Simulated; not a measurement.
# Ge2Ag4S8Ba2, PBE: a self-consistent calculation at fixed positions

Program: an electronic-structure code (development build), plane waves with its own PAW datasets. The cell is a slab in vacuum. It was generated, and needn't be a real material.

## Input

Lengths are in Å, energies in eV and positions fractional. Keys for the starting density, mixing and convergence are left out.

```yaml
crystal:
  lattice:
    - [6.322423, 0.0, 0.0]
    - [-2.614051, -5.743415, 0.0]
    - [0.0, 0.0, 18.482075]
  atoms:
    - { symbol: Ge, position: [0.55366, 0.438188, 0.043039] }
    - { symbol: Ge, position: [0.945817, 0.959989, 0.326335] }
    - { symbol: Ag, position: [0.906492, 0.05998, 0.108547] }
    - { symbol: Ag, position: [0.294565, 0.562467, 0.397503] }
    - { symbol: Ag, position: [0.597021, 0.307394, 0.257758] }
    - { symbol: Ag, position: [0.976249, 0.810474, 0.541339] }
    - { symbol: S, position: [0.913368, 0.430671, 0.043173] }
    - { symbol: S, position: [0.323699, 0.979142, 0.337106] }
    - { symbol: S, position: [0.583998, 0.802806, 0.036726] }
    - { symbol: S, position: [0.9552, 0.296148, 0.324797] }
    - { symbol: S, position: [0.792405, 0.774864, 0.2284] }
    - { symbol: S, position: [0.154247, 0.275322, 0.515573] }
    - { symbol: S, position: [0.339456, 0.213863, 0.139869] }
    - { symbol: S, position: [0.716843, 0.736684, 0.432906] }
    - { symbol: Ba, position: [0.247853, 0.676355, 0.184957] }
    - { symbol: Ba, position: [0.638085, 0.193129, 0.477688] }
kpoints:
  mp_grid: { grid: [3, 3, 1], shift: [0.5, 0.0, 0.0] }
magnetization:
  spin_polarized: false
scf:
  occupations: { method: fermi_dirac }
  lower_state_search: "off"
hamiltonian:
  pseudopotentials: { kind: paw }
  xc: pbe
basis:
  ecutwfc: 420
```

## Result

- Free energy: -58075.9494 eV per cell, -3629.7468 eV per atom (its zero depends on the PAW datasets)
- Energy extrapolated to zero smearing: -58075.8930 eV per cell
- Valence electrons: 172
- k-points at the start of the run: 5
- Spin: not polarised

Electrons near each atom are the smooth valence density's integral over a sphere (radii in Å: Ge 1.40, Ag 1.40, S 1.32, Ba 1.40). The spheres may overlap, only waves up to 11 Å⁻¹ are summed, and the values aren't ionic charges.

| Atom | Electrons |
|---|---|
| Ge 1 | 12.92 |
| Ge 2 | 13.29 |
| Ag 3 | 18.00 |
| Ag 4 | 17.98 |
| Ag 5 | 17.95 |
| Ag 6 | 17.88 |
| S 7 | 5.19 |
| S 8 | 5.30 |
| S 9 | 5.28 |
| S 10 | 5.49 |
| S 11 | 5.39 |
| S 12 | 5.15 |
| S 13 | 5.30 |
| S 14 | 5.29 |
| Ba 15 | 7.32 |
| Ba 16 | 7.32 |

Long-wave Fourier components of the smooth valence density, as its integral over the cell times exp(-iG·r), in electrons:

| h k l | d, Å | Re | Im |
|---|---|---|---|
| 0 0 1 | 18.482 | -19.2 | -88.5 |
| 0 0 2 | 9.241 | 19.4 | -7.08 |
| 0 0 3 | 6.161 | 0.33 | -17.7 |
| 1 0 0 | 5.754 | 10.8 | 14.8 |
| 0 1 0 | 5.743 | 1.45 | -3.26 |
| 1 0 1 | 5.494 | -10.3 | 19.8 |
| 1 0 -1 | 5.494 | -23.8 | 11.1 |
| 0 1 1 | 5.485 | -16.6 | -20.1 |
| 0 1 -1 | 5.485 | 9.11 | -16.9 |
| 1 -1 0 | 5.311 | 27.7 | -2.19 |
| 1 -1 1 | 5.105 | 6.53 | -3.20 |
| 1 -1 -1 | 5.105 | -3.39 | 13.5 |
| 1 0 2 | 4.885 | 23.0 | -9.42 |
| 1 0 -2 | 4.885 | -6.62 | 11.9 |

This state isn't known to be the ground state.
